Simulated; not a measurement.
# Se4In2Zn, r2SCAN: a self-consistent calculation at fixed positions

Program: an electronic-structure code (development build), plane waves with its own PAW datasets. The cell is a slab in vacuum. It was generated, and needn't be a real material.

## Input

Lengths are in Å, energies in eV and positions fractional. Keys for the starting density, mixing and convergence are left out.

```yaml
crystal:
  lattice:
    - [5.744799, 0.0, 0.0]
    - [-0.077568, -5.950459, 0.0]
    - [0.0, 0.0, 17.595297]
  atoms:
    - { symbol: Se, position: [0.456886, 0.038648, 0.025757] }
    - { symbol: Se, position: [0.427044, 0.556561, 0.211849] }
    - { symbol: Se, position: [0.936245, 0.588249, 0.03968] }
    - { symbol: Se, position: [8.0e-05, 0.077969, 0.209328] }
    - { symbol: In, position: [0.71466, 0.825029, 0.292332] }
    - { symbol: Zn, position: [0.193071, 0.836472, 0.118644] }
    - { symbol: In, position: [0.714564, 0.315573, 0.130584] }
kpoints:
  mp_grid: { grid: [3, 3, 1], shift: [0.5, 0.0, 0.0] }
magnetization:
  spin_polarized: false
scf:
  occupations: { method: fermi_dirac }
  lower_state_search: "off"
hamiltonian:
  pseudopotentials: { kind: paw }
  xc: r2scan
basis:
  ecutwfc: 500
```

## Result

- Free energy: -36463.0670 eV per cell, -5209.0096 eV per atom (its zero depends on the PAW datasets)
- Energy extrapolated to zero smearing: -36462.9678 eV per cell
- Valence electrons: 102
- k-points at the start of the run: 5
- Spin: not polarised

Electrons near each atom are the smooth valence density's integral over a sphere (radii in Å: Se 1.40, In 1.40, Zn 1.40). The spheres may overlap, only waves up to 11 Å⁻¹ are summed, and the values aren't ionic charges.

| Atom | Electrons |
|---|---|
| Se 1 | 14.76 |
| Se 2 | 14.98 |
| Se 3 | 14.86 |
| Se 4 | 15.07 |
| In 5 | 11.31 |
| Zn 6 | 11.18 |
| In 7 | 11.39 |

Long-wave Fourier components of the smooth valence density, as the integral over the cell of the density times exp(-iG·r), in electrons:

| h k l | d, Å | Re | Im |
|---|---|---|---|
| 0 0 1 | 17.595 | 52.8 | -66.6 |
| 0 0 2 | 8.798 | -9.17 | -43.7 |
| 0 1 0 | 5.950 | 6.98 | 11.2 |
| 0 0 3 | 5.865 | -3.51 | -2.93 |
| 1 0 0 | 5.744 | -0.20 | 6.51 |
| 0 1 1 | 5.637 | 9.49 | -2.84 |
| 0 1 -1 | 5.637 | -6.09 | 4.49 |
| 1 0 1 | 5.461 | 6.98 | -3.61 |
| 1 0 -1 | 5.461 | -4.08 | -1.86 |
| 0 1 2 | 4.929 | -3.71 | 0.62 |
| 0 1 -2 | 4.929 | 3.62 | -4.31 |
| 1 0 2 | 4.810 | -6.11 | -8.61 |
| 1 0 -2 | 4.810 | 5.91 | 1.95 |
| 0 0 4 | 4.399 | 17.3 | -5.64 |

This state isn't known to be the ground state.
